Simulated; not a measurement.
# ZnGeLi2, RPBE with spin-orbit coupling: a self-consistent calculation at fixed positions

Program: an electronic-structure code (development build), plane waves with its own PAW datasets. The cell matches entry 1528672 of the Crystallography Open Database, at 0.969 times its volume per atom.

## Input

Lengths are in Å, energies in eV and positions fractional. Keys for the starting density, mixing and convergence are left out.

```yaml
crystal:
  lattice:
    - [0.0, 3.02457603, 3.02457603]
    - [3.02457603, 0.0, 3.02457603]
    - [3.02457603, 3.02457603, 0.0]
  atoms:
    - { symbol: Zn, position: [0.75, 0.75, 0.75] }
    - { symbol: Ge, position: [0.5, 0.5, 0.5] }
    - { symbol: Li, position: [0.0, 0.0, 0.0] }
    - { symbol: Li, position: [0.25, 0.25, 0.25] }
kpoints:
  mp_grid: { grid: [5, 5, 5], shift: [0.0, 0.0, 0.0] }
magnetization:
  noncollinear: true
  spin_orbit: true
scf:
  occupations: { method: fermi_dirac, width: 0.0212 }
hamiltonian:
  pseudopotentials: { kind: paw_fr }
  xc: rpbe
basis:
  ecutwfc: 420
```

## Result

- Free energy: -8037.2486 eV per cell, -2009.3121 eV per atom (its zero depends on the PAW datasets)
- Energy extrapolated to zero smearing: -8037.2483 eV per cell
- Valence electrons: 32
- k-points at the start of the run: 10
- Spin: spinor wavefunctions, with every site's spin moment under 0.01 μB

Electrons near each atom are the smooth valence density's integral over a sphere (radii in Å: Zn 1.40, Ge 1.40, Li 1.40). The spheres may overlap, only waves up to 11 Å⁻¹ are summed, and the values aren't ionic charges.

| Atom | Electrons |
|---|---|
| Zn 1 | 11.42 |
| Ge 2 | 13.11 |
| Li 3 | 2.87 |
| Li 4 | 2.97 |

Long-wave Fourier components of the smooth valence density, as the integral over the cell of the density times exp(-iG·r), in electrons:

| h k l | d, Å | Re | Im |
|---|---|---|---|
| 0 0 1 | 3.493 | -8.54 | 7.09 |
| 0 1 0 | 3.493 | -8.54 | 7.09 |
| 1 0 0 | 3.493 | -8.54 | 7.09 |
| 1 1 1 | 3.493 | -8.54 | -7.09 |
| 0 1 1 | 3.025 | 1.27 | 0.00 |
| 1 0 1 | 3.025 | 1.27 | 0.00 |
| 1 1 0 | 3.025 | 1.27 | 0.00 |
| 0 1 -1 | 2.139 | 17.4 | 0.00 |
| 1 0 -1 | 2.139 | 17.4 | 0.00 |
| 1 1 2 | 2.139 | 17.4 | 0.00 |
| 1 2 1 | 2.139 | 17.4 | 0.00 |
| 1 -1 0 | 2.139 | 17.4 | 0.00 |
| 2 1 1 | 2.139 | 17.4 | 0.00 |
| 0 1 2 | 1.824 | -5.27 | -4.43 |

This state isn't known to be the ground state.
